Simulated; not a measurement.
# Mg4Ge4Ba2, a composed functional: a self-consistent calculation at fixed positions

Program: an electronic-structure code (development build), plane waves with its own PAW datasets. The cell is strained, with displaced atoms. It was generated, and needn't be a real material.

## Input

Lengths are in Å, energies in eV and positions fractional. Keys for the starting density, mixing and convergence are left out.

```yaml
crystal:
  lattice:
    - [-2.291502, 2.30008, 5.57433]
    - [4.583309, -0.002604, 0.001199]
    - [2.286293, 6.874647, -5.565928]
  atoms:
    - { symbol: Mg, position: [0.128232, 0.242855, 0.629267] }
    - { symbol: Mg, position: [0.622807, 0.244428, 0.123144] }
    - { symbol: Mg, position: [0.381021, 0.769785, 0.880337] }
    - { symbol: Mg, position: [0.880973, 0.749895, 0.378803] }
    - { symbol: Ge, position: [0.081321, 0.390188, 0.300226] }
    - { symbol: Ge, position: [0.581677, 0.390755, 0.806557] }
    - { symbol: Ge, position: [0.416733, 0.613334, 0.191868] }
    - { symbol: Ge, position: [0.924901, 0.613785, 0.697434] }
    - { symbol: Ba, position: [0.998495, 0.998527, 0.999342] }
    - { symbol: Ba, position: [0.495112, 0.991215, 0.503962] }
kpoints:
  mp_grid: { grid: [3, 4, 2], shift: [0.5, 0.0, 0.0] }
magnetization:
  spin_polarized: false
scf:
  occupations: { method: cold, width: 0.0349 }
  lower_state_search: "off"
hamiltonian:
  pseudopotentials: { kind: paw }
  xc: { exchange: { rpbe: 0.35, pbe: 0.65 }, correlation: pbe }
basis:
  ecutwfc: 420
```

## Result

- Free energy: -36797.2305 eV per cell, -3679.7231 eV per atom (its zero depends on the PAW datasets)
- Energy extrapolated to zero smearing: -36797.2295 eV per cell
- Valence electrons: 116
- k-points at the start of the run: 14
- Spin: not polarised

Electrons near each atom are the smooth valence density's integral over a sphere (radii in Å: Mg 1.40, Ge 1.40, Ba 1.40). The spheres may overlap, only waves up to 11 Å⁻¹ are summed, and the values aren't ionic charges.

| Atom | Electrons |
|---|---|
| Mg 1 | 8.99 |
| Mg 2 | 9.00 |
| Mg 3 | 9.02 |
| Mg 4 | 8.97 |
| Ge 5 | 12.97 |
| Ge 6 | 12.99 |
| Ge 7 | 12.98 |
| Ge 8 | 12.98 |
| Ba 9 | 7.39 |
| Ba 10 | 7.39 |

Long-wave Fourier components of the smooth valence density, as the integral over the cell of the density times exp(-iG·r), in electrons:

| h k l | d, Å | Re | Im |
|---|---|---|---|
| 0 0 1 | 8.479 | 1.27 | 0.42 |
| 1 0 0 | 5.779 | 0.11 | -0.91 |
| 1 0 -1 | 5.573 | -13.0 | 0.41 |
| 1 0 1 | 4.245 | -24.1 | 0.16 |
| 0 1 0 | 4.240 | -22.3 | 0.76 |
| 0 0 2 | 4.239 | -23.7 | -0.69 |
| 1 -1 -1 | 4.238 | -25.2 | -0.04 |
| 1 -1 0 | 4.035 | -0.94 | -0.65 |
| 0 1 1 | 4.032 | 0.15 | 0.42 |
| 1 0 -2 | 4.007 | -0.52 | 0.37 |
| 0 1 -1 | 3.591 | 0.00 | -1.29 |
| 1 -1 -2 | 3.587 | -1.57 | -0.16 |
| 1 -1 1 | 3.244 | 18.9 | 1.11 |
| 0 1 2 | 3.240 | 18.9 | 1.45 |

This state isn't known to be the ground state.
